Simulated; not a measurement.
# Ge2, r2SCAN: a self-consistent calculation at fixed positions

Program: an electronic-structure code (development build), plane waves with its own PAW datasets. The cell matches entry 9008567 of the Crystallography Open Database, at 0.964 times its volume per atom.

## Input

Lengths are in Å, energies in eV and positions fractional. Keys for the starting density, mixing and convergence are left out.

```yaml
crystal:
  lattice:
    - [0.0, 2.79431562, 2.79431562]
    - [2.79431562, 0.0, 2.79431562]
    - [2.79431562, 2.79431562, 0.0]
  atoms:
    - { symbol: Ge, position: [0.0, 0.0, 0.0] }
    - { symbol: Ge, position: [0.25, 0.25, 0.25] }
kpoints:
  mp_grid: { grid: [6, 6, 6], shift: [0.0, 0.0, 0.0] }
magnetization:
  spin_polarized: false
scf:
  occupations: { method: gaussian, width: 0.1391 }
  lower_state_search: "off"
hamiltonian:
  pseudopotentials: { kind: paw }
  xc: r2scan
basis:
  ecutwfc: 500
```

## Result

- Free energy: -8605.7537 eV per cell, -4302.8769 eV per atom (its zero depends on the PAW datasets)
- Energy extrapolated to zero smearing: -8605.7537 eV per cell
- Valence electrons: 28
- k-points at the start of the run: 16
- Spin: not polarised

Electrons near each atom are the smooth valence density's integral over a sphere (radii in Å: Ge 1.40). The spheres may overlap, only waves up to 11 Å⁻¹ are summed, and the values aren't ionic charges.

| Atom | Electrons |
|---|---|
| Ge 1 | 13.10 |
| Ge 2 | 13.10 |

Long-wave Fourier components of the smooth valence density, as its integral over the cell times exp(-iG·r), in electrons:

| h k l | d, Å | Re | Im |
|---|---|---|---|
| 0 0 1 | 3.227 | 10.1 | -10.1 |
| 0 1 0 | 3.227 | 10.1 | -10.1 |
| 1 0 0 | 3.227 | 10.1 | -10.1 |
| 1 1 1 | 3.227 | 10.1 | 10.1 |
| 0 1 -1 | 1.976 | 14.4 | 0.00 |
| 1 0 -1 | 1.976 | 14.4 | 0.00 |
| 1 1 2 | 1.976 | 14.4 | 0.00 |
| 1 2 1 | 1.976 | 14.4 | 0.00 |
| 1 -1 0 | 1.976 | 14.4 | 0.00 |
| 2 1 1 | 1.976 | 14.4 | 0.00 |
| 1 1 -1 | 1.685 | 6.22 | -6.22 |
| 1 2 0 | 1.685 | 6.22 | 6.22 |
| 1 2 2 | 1.685 | 6.22 | -6.22 |
| 2 1 0 | 1.685 | 6.22 | 6.22 |

This state isn't known to be the ground state.
